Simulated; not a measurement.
# Ba2Au4B8, a composed functional: a self-consistent calculation at fixed positions

Program: an electronic-structure code (development build), plane waves with its own PAW datasets. The cell is a known structure type with other elements put in, at an estimated volume. It was generated, and needn't be a real material.

## Input

Lengths are in Å, energies in eV and positions fractional. Keys for the starting density, mixing and convergence are left out.

```yaml
crystal:
  lattice:
    - [0.0, 6.24817, 0.0]
    - [6.24817, 0.0, 0.0]
    - [3.124085, 3.124085, -4.980792]
  atoms:
    - { symbol: Ba, position: [0.375, 0.125, 0.75] }
    - { symbol: Ba, position: [0.625, 0.875, 0.25] }
    - { symbol: Au, position: [0.5, 0.5, 0.0] }
    - { symbol: Au, position: [0.0, 0.5, 0.5] }
    - { symbol: Au, position: [0.0, 0.5, 0.0] }
    - { symbol: Au, position: [0.0, 0.0, 0.5] }
    - { symbol: B, position: [0.3447, 0.4758, 0.3436] }
    - { symbol: B, position: [0.9758, 0.3117, 0.8436] }
    - { symbol: B, position: [0.8117, 0.1806, 0.3436] }
    - { symbol: B, position: [0.6806, 0.8447, 0.8436] }
    - { symbol: B, position: [0.6553, 0.5242, 0.6564] }
    - { symbol: B, position: [0.0242, 0.6883, 0.1564] }
    - { symbol: B, position: [0.1883, 0.8194, 0.6564] }
    - { symbol: B, position: [0.3194, 0.1553, 0.1564] }
kpoints:
  mp_grid: { grid: [4, 4, 4], shift: [0.0, 0.0, 0.5] }
magnetization:
  spin_polarized: false
scf:
  occupations: { method: fermi_dirac }
  lower_state_search: "off"
hamiltonian:
  pseudopotentials: { kind: paw }
  xc: { exchange: pbe, correlation: lda }
basis:
  ecutwfc: 420
```

## Result

- Free energy: -66248.5947 eV per cell, -4732.0425 eV per atom (its zero depends on the PAW datasets)
- Energy extrapolated to zero smearing: -66248.4674 eV per cell
- Valence electrons: 120
- k-points at the start of the run: 12
- Spin: not polarised

Electrons near each atom are the smooth valence density's integral over a sphere (radii in Å: Ba 1.40, Au 1.40, B 1.15). The spheres may overlap, only waves up to 11 Å⁻¹ are summed, and the values aren't ionic charges.

| Atom | Electrons |
|---|---|
| Ba 1 | 7.69 |
| Ba 2 | 7.69 |
| Au 3 | 18.82 |
| Au 4 | 18.82 |
| Au 5 | 18.82 |
| Au 6 | 18.82 |
| B 7 | 3.18 |
| B 8 | 3.18 |
| B 9 | 3.18 |
| B 10 | 3.18 |
| B 11 | 3.18 |
| B 12 | 3.18 |
| B 13 | 3.18 |
| B 14 | 3.18 |

Long-wave Fourier components of the smooth valence density, as its integral over the cell times exp(-iG·r), in electrons:

| h k l | d, Å | Re | Im |
|---|---|---|---|
| 0 1 0 | 5.293 | -24.1 | 0.00 |
| 0 1 1 | 5.293 | -24.1 | 0.00 |
| 1 0 0 | 5.293 | 24.1 | 0.00 |
| 1 0 1 | 5.293 | -24.1 | 0.00 |
| 1 1 0 | 3.305 | -7.33 | 0.00 |
| 1 1 2 | 3.305 | 7.33 | 0.00 |
| 1 -1 1 | 3.305 | 7.33 | 0.00 |
| 1 -1 -1 | 3.305 | -7.33 | 0.00 |
| 0 2 1 | 3.124 | 0.15 | 0.00 |
| 2 0 1 | 3.124 | -0.15 | 0.00 |
| 0 1 2 | 2.932 | -24.2 | 0.00 |
| 0 1 -1 | 2.932 | -24.2 | 0.00 |
| 1 0 2 | 2.932 | 24.2 | 0.00 |
| 1 0 -1 | 2.932 | -24.2 | 0.00 |

This state isn't known to be the ground state.
